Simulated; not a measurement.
# Na5SCoO2, r2SCAN: a self-consistent calculation at fixed positions

Program: an electronic-structure code (development build), plane waves with its own PAW datasets. The cell matches entry 1534561 of the Crystallography Open Database, at 0.970 times its volume per atom.

## Input

Lengths are in Å, energies in eV and positions fractional. Keys for the starting density, mixing and convergence are left out.

```yaml
crystal:
  lattice:
    - [4.55176939, 0.0, 0.0]
    - [0.0, 4.55176939, 0.0]
    - [0.0, 0.0, 7.97502627]
  atoms:
    - { symbol: Na, position: [0.0, 0.0, 0.5] }
    - { symbol: S, position: [0.5, 0.5, 0.5] }
    - { symbol: Na, position: [0.0, 0.5, 0.2558] }
    - { symbol: Na, position: [0.5, 0.0, 0.2558] }
    - { symbol: Na, position: [0.0, 0.5, 0.7442] }
    - { symbol: Na, position: [0.5, 0.0, 0.7442] }
    - { symbol: Co, position: [0.0, 0.0, 0.0] }
    - { symbol: O, position: [0.0, 0.0, 0.2187] }
    - { symbol: O, position: [0.0, 0.0, 0.7813] }
kpoints:
  mp_grid: { grid: [4, 4, 3], shift: [0.5, 0.5, 0.5] }
magnetization:
  spin_polarized: true
scf:
  occupations: { method: gaussian, width: 0.0483 }
hamiltonian:
  pseudopotentials: { kind: paw }
  xc: r2scan
basis:
  ecutwfc: 500
```

## Result

- Free energy: -14623.8064 eV per cell, -1624.8674 eV per atom (its zero depends on the PAW datasets)
- Energy extrapolated to zero smearing: -14623.8064 eV per cell
- Valence electrons: 80
- k-points at the start of the run: 24 (the crystal's symmetry wasn't imposed)
- Spin: collinear
- Total spin moment of the cell: about 2.0 μB

Electrons near each atom are the smooth valence density's integral over a sphere (radii in Å: Na 1.40, S 1.32, Co 1.39, O 0.95). The spheres may overlap, only waves up to 11 Å⁻¹ are summed, and the values aren't ionic charges. The spin moments are the program's own, from other spheres that don't overlap.

| Atom | Electrons | Spin moment, μB |
|---|---|---|
| Na 1 | 8.40 | 0.00 |
| S 2 | 5.28 | 0.00 |
| Na 3 | 8.39 | 0.00 |
| Na 4 | 8.39 | 0.00 |
| Na 5 | 8.39 | 0.00 |
| Na 6 | 8.39 | 0.00 |
| Co 7 | 17.39 | 1.67 |
| O 8 | 5.75 | 0.10 |
| O 9 | 5.76 | 0.10 |

Long-wave Fourier components of the smooth valence density, as its integral over the cell times exp(-iG·r), in electrons:

| h k l | d, Å | Re | Im |
|---|---|---|---|
| 0 0 1 | 7.975 | 3.27 | 0.00 |
| 0 1 0 | 4.552 | 28.9 | 0.00 |
| 1 0 0 | 4.552 | 28.9 | 0.00 |
| 0 0 2 | 3.987 | -13.6 | 0.00 |
| 0 1 1 | 3.953 | 12.8 | 0.00 |
| 0 1 -1 | 3.953 | 12.8 | 0.00 |
| 1 0 1 | 3.953 | 12.8 | 0.00 |
| 1 0 -1 | 3.953 | 12.8 | 0.00 |
| 1 1 0 | 3.219 | 4.91 | 0.00 |
| 1 -1 0 | 3.219 | 4.91 | 0.00 |
| 0 1 2 | 2.999 | 7.98 | 0.00 |
| 0 1 -2 | 2.999 | 7.98 | 0.00 |
| 1 0 2 | 2.999 | 7.98 | 0.00 |
| 1 0 -2 | 2.999 | 7.97 | 0.00 |

This state isn't known to be the ground state.
